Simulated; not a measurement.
# Na6Se8Br2, PBEsol: a self-consistent calculation at fixed positions

Program: an electronic-structure code (development build), plane waves with its own PAW datasets. The cell is a known structure type with other elements put in, at an estimated volume. It was generated, and needn't be a real material.

## Input

Lengths are in Å, energies in eV and positions fractional. Keys for the starting density, mixing and convergence are left out.

```yaml
crystal:
  lattice:
    - [7.426108, 0.0, 0.0]
    - [0.0, 7.426108, 0.0]
    - [0.0, 0.0, 7.554932]
  atoms:
    - { symbol: Na, position: [0.0, 0.5, 0.0601] }
    - { symbol: Na, position: [0.5, 0.0, 0.9399] }
    - { symbol: Na, position: [0.5, 0.0, 0.4399] }
    - { symbol: Na, position: [0.0, 0.5, 0.5601] }
    - { symbol: Na, position: [0.0, 0.0, 0.5] }
    - { symbol: Na, position: [0.5, 0.5, 0.0] }
    - { symbol: Se, position: [0.2056, 0.1724, 0.1829] }
    - { symbol: Se, position: [0.1724, 0.7944, 0.8171] }
    - { symbol: Se, position: [0.7944, 0.8276, 0.1829] }
    - { symbol: Se, position: [0.8276, 0.2056, 0.8171] }
    - { symbol: Se, position: [0.7056, 0.3276, 0.3171] }
    - { symbol: Se, position: [0.6724, 0.7056, 0.6829] }
    - { symbol: Se, position: [0.2944, 0.6724, 0.3171] }
    - { symbol: Se, position: [0.3276, 0.2944, 0.6829] }
    - { symbol: Br, position: [0.0, 0.0, 0.0] }
    - { symbol: Br, position: [0.5, 0.5, 0.5] }
kpoints:
  mp_grid: { grid: [3, 3, 3], shift: [0.5, 0.5, 0.0] }
magnetization:
  spin_polarized: false
scf:
  occupations: { method: cold, width: 0.0328 }
  lower_state_search: "off"
hamiltonian:
  pseudopotentials: { kind: paw }
  xc: pbesol
basis:
  ecutwfc: 420
```

## Result

- Free energy: -57725.1772 eV per cell, -3607.8236 eV per atom (its zero depends on the PAW datasets)
- Energy extrapolated to zero smearing: -57725.1772 eV per cell
- Valence electrons: 196
- k-points at the start of the run: 6
- Spin: not polarised

Electrons near each atom are the smooth valence density's integral over a sphere (radii in Å: Na 1.40, Se 1.40, Br 1.40). The spheres may overlap, only waves up to 11 Å⁻¹ are summed, and the values aren't ionic charges.

| Atom | Electrons |
|---|---|
| Na 1 | 8.23 |
| Na 2 | 8.23 |
| Na 3 | 8.23 |
| Na 4 | 8.23 |
| Na 5 | 8.20 |
| Na 6 | 8.20 |
| Se 7 | 14.91 |
| Se 8 | 14.91 |
| Se 9 | 14.91 |
| Se 10 | 14.91 |
| Se 11 | 14.91 |
| Se 12 | 14.91 |
| Se 13 | 14.91 |
| Se 14 | 14.91 |
| Br 15 | 6.15 |
| Br 16 | 6.15 |

Long-wave Fourier components of the smooth valence density, as its integral over the cell times exp(-iG·r), in electrons:

| h k l | d, Å | Re | Im |
|---|---|---|---|
| 0 1 1 | 5.296 | 11.3 | 0.00 |
| 0 1 -1 | 5.296 | 11.3 | 0.00 |
| 1 0 1 | 5.296 | 11.3 | 0.00 |
| 1 0 -1 | 5.296 | 11.3 | 0.00 |
| 1 1 0 | 5.251 | 8.54 | 0.00 |
| 1 -1 0 | 5.251 | 8.54 | 0.00 |
| 0 0 2 | 3.777 | -23.1 | 0.00 |
| 0 2 0 | 3.713 | -19.0 | 0.00 |
| 2 0 0 | 3.713 | -19.0 | 0.00 |
| 0 1 2 | 3.367 | 0.00 | 12.3 |
| 0 1 -2 | 3.367 | 0.00 | -12.3 |
| 1 0 2 | 3.367 | 0.00 | -12.3 |
| 1 0 -2 | 3.367 | 0.00 | 12.3 |
| 0 2 1 | 3.332 | 0.00 | -12.2 |

This state isn't known to be the ground state.
